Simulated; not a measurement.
# Se4Cs2Rh3, r2SCAN: a self-consistent calculation at fixed positions

Program: an electronic-structure code (development build), plane waves with its own PAW datasets. The cell is a known structure type with other elements put in, then strained and with its atoms displaced. It was generated, and needn't be a real material.

## Input

Lengths are in Å, energies in eV and positions fractional. Keys for the starting density, mixing and convergence are left out.

```yaml
crystal:
  lattice:
    - [3.267722, 0.075741, 5.540687]
    - [3.103361, -6.996377, -0.002144]
    - [3.154631, 0.02077, -5.472318]
  atoms:
    - { symbol: Se, position: [0.561403, 0.196097, 0.231524] }
    - { symbol: Se, position: [0.201629, 0.210794, 0.530786] }
    - { symbol: Se, position: [0.465017, 0.772013, 0.811999] }
    - { symbol: Se, position: [0.77587, 0.792379, 0.434449] }
    - { symbol: Cs, position: [0.134027, 0.685423, 0.144293] }
    - { symbol: Cs, position: [0.855233, 0.321615, 0.824923] }
    - { symbol: Rh, position: [0.495452, 0.978335, 0.508993] }
    - { symbol: Rh, position: [0.017903, 0.004133, 0.525686] }
    - { symbol: Rh, position: [0.503711, 0.984518, 0.042233] }
kpoints:
  mp_grid: { grid: [4, 3, 4], shift: [0.5, 0.5, 0.0] }
magnetization:
  spin_polarized: false
scf:
  occupations: { method: fermi_dirac }
  lower_state_search: "off"
hamiltonian:
  pseudopotentials: { kind: paw }
  xc: r2scan
total_charge: -2
basis:
  ecutwfc: 500
```

## Result

- Free energy: -52515.9468 eV per cell, -5835.1052 eV per atom (its zero depends on the PAW datasets)
- Energy extrapolated to zero smearing: -52515.8612 eV per cell
- Valence electrons: 135
- k-points at the start of the run: 24
- Spin: not polarised

Electrons near each atom are the smooth valence density's integral over a sphere (radii in Å: Se 1.40, Cs 1.40, Rh 1.40). The spheres may overlap, only waves up to 11 Å⁻¹ are summed, and the values aren't ionic charges.

| Atom | Electrons |
|---|---|
| Se 1 | 15.59 |
| Se 2 | 15.59 |
| Se 3 | 15.45 |
| Se 4 | 15.71 |
| Cs 5 | 6.75 |
| Cs 6 | 6.74 |
| Rh 7 | 16.65 |
| Rh 8 | 16.75 |
| Rh 9 | 16.93 |

Long-wave Fourier components of the smooth valence density, as its integral over the cell times exp(-iG·r), in electrons:

| h k l | d, Å | Re | Im |
|---|---|---|---|
| 0 1 0 | 7.042 | 55.1 | 3.98 |
| 1 0 -1 | 5.505 | -31.4 | -3.99 |
| 1 0 0 | 5.257 | -27.0 | 1.19 |
| 0 0 1 | 5.157 | -27.9 | -3.87 |
| 1 1 0 | 5.146 | -31.9 | -6.87 |
| 0 1 1 | 5.084 | -31.1 | 0.67 |
| 1 -1 -1 | 4.358 | -23.0 | -3.75 |
| 1 1 -1 | 4.317 | -24.3 | -6.12 |
| 1 -1 0 | 3.653 | -8.08 | 5.58 |
| 0 1 -1 | 3.607 | -9.78 | 8.53 |
| 1 2 0 | 3.543 | -12.0 | -5.60 |
| 0 2 1 | 3.533 | -11.7 | -0.22 |
| 0 2 0 | 3.521 | -11.3 | 1.38 |
| 1 1 1 | 3.210 | 40.0 | 8.63 |

This state isn't known to be the ground state.
